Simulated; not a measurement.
# Bi2Ag2EuLi, PBE: a self-consistent calculation at fixed positions

Program: an electronic-structure code (development build), plane waves with its own PAW datasets. The cell is a crystal's, with a point defect. It was generated, and needn't be a real material.

## Input

Lengths are in Å, energies in eV and positions fractional. Keys for the starting density, mixing and convergence are left out.

```yaml
crystal:
  lattice:
    - [4.656, 0.037824, -0.017105]
    - [-2.295243, 4.084546, 0.056768]
    - [-0.028546, 0.092913, 7.715127]
  atoms:
    - { symbol: Bi, position: [0.324946, 0.678624, 0.246286] }
    - { symbol: Bi, position: [0.660369, 0.35317, 0.746399] }
    - { symbol: Ag, position: [0.336734, 0.691591, 0.747062] }
    - { symbol: Ag, position: [0.700261, 0.35012, 0.251566] }
    - { symbol: Eu, position: [0.99016, 0.015369, 0.999406] }
    - { symbol: Li, position: [0.010278, 0.00087, 0.516141] }
kpoints:
  mp_grid: { grid: [5, 5, 3], shift: [0.0, 0.0, 0.0] }
magnetization:
  spin_polarized: false
scf:
  occupations: { method: fermi_dirac }
  lower_state_search: "off"
hamiltonian:
  pseudopotentials: { kind: paw }
  xc: pbe
basis:
  ecutwfc: 420
```

## Result

- Free energy: -48940.5085 eV per cell, -8156.7514 eV per atom (its zero depends on the PAW datasets)
- Energy extrapolated to zero smearing: -48940.0699 eV per cell
- Valence electrons: 88
- k-points at the start of the run: 38
- Spin: not polarised

Electrons near each atom are the smooth valence density's integral over a sphere (radii in Å: Bi 1.40, Ag 1.40, Eu 1.40, Li 1.40). The spheres may overlap, only waves up to 11 Å⁻¹ are summed, and the values aren't ionic charges.

| Atom | Electrons |
|---|---|
| Bi 1 | 13.04 |
| Bi 2 | 13.03 |
| Ag 3 | 18.18 |
| Ag 4 | 18.19 |
| Eu 5 | 14.74 |
| Li 6 | 2.40 |

Long-wave Fourier components of the smooth valence density, as its integral over the cell times exp(-iG·r), in electrons:

| h k l | d, Å | Re | Im |
|---|---|---|---|
| 0 0 1 | 7.713 | 12.1 | 0.32 |
| 0 1 0 | 4.102 | -11.0 | 1.80 |
| 1 0 0 | 4.077 | -8.61 | 1.59 |
| 1 -1 0 | 4.021 | -14.0 | 0.04 |
| 0 0 2 | 3.857 | -35.4 | -1.51 |
| 0 1 1 | 3.658 | 0.74 | 1.07 |
| 1 0 1 | 3.612 | 18.5 | -2.98 |
| 1 0 -1 | 3.597 | 0.05 | 4.04 |
| 1 -1 -1 | 3.593 | 15.5 | -0.16 |
| 0 1 -1 | 3.587 | 17.9 | -2.71 |
| 1 -1 1 | 3.539 | 2.69 | 4.41 |
| 0 1 2 | 2.844 | 30.6 | -3.09 |
| 1 -1 -2 | 2.809 | 31.5 | 2.39 |
| 1 0 2 | 2.809 | 27.2 | -0.19 |

This state isn't known to be the ground state.
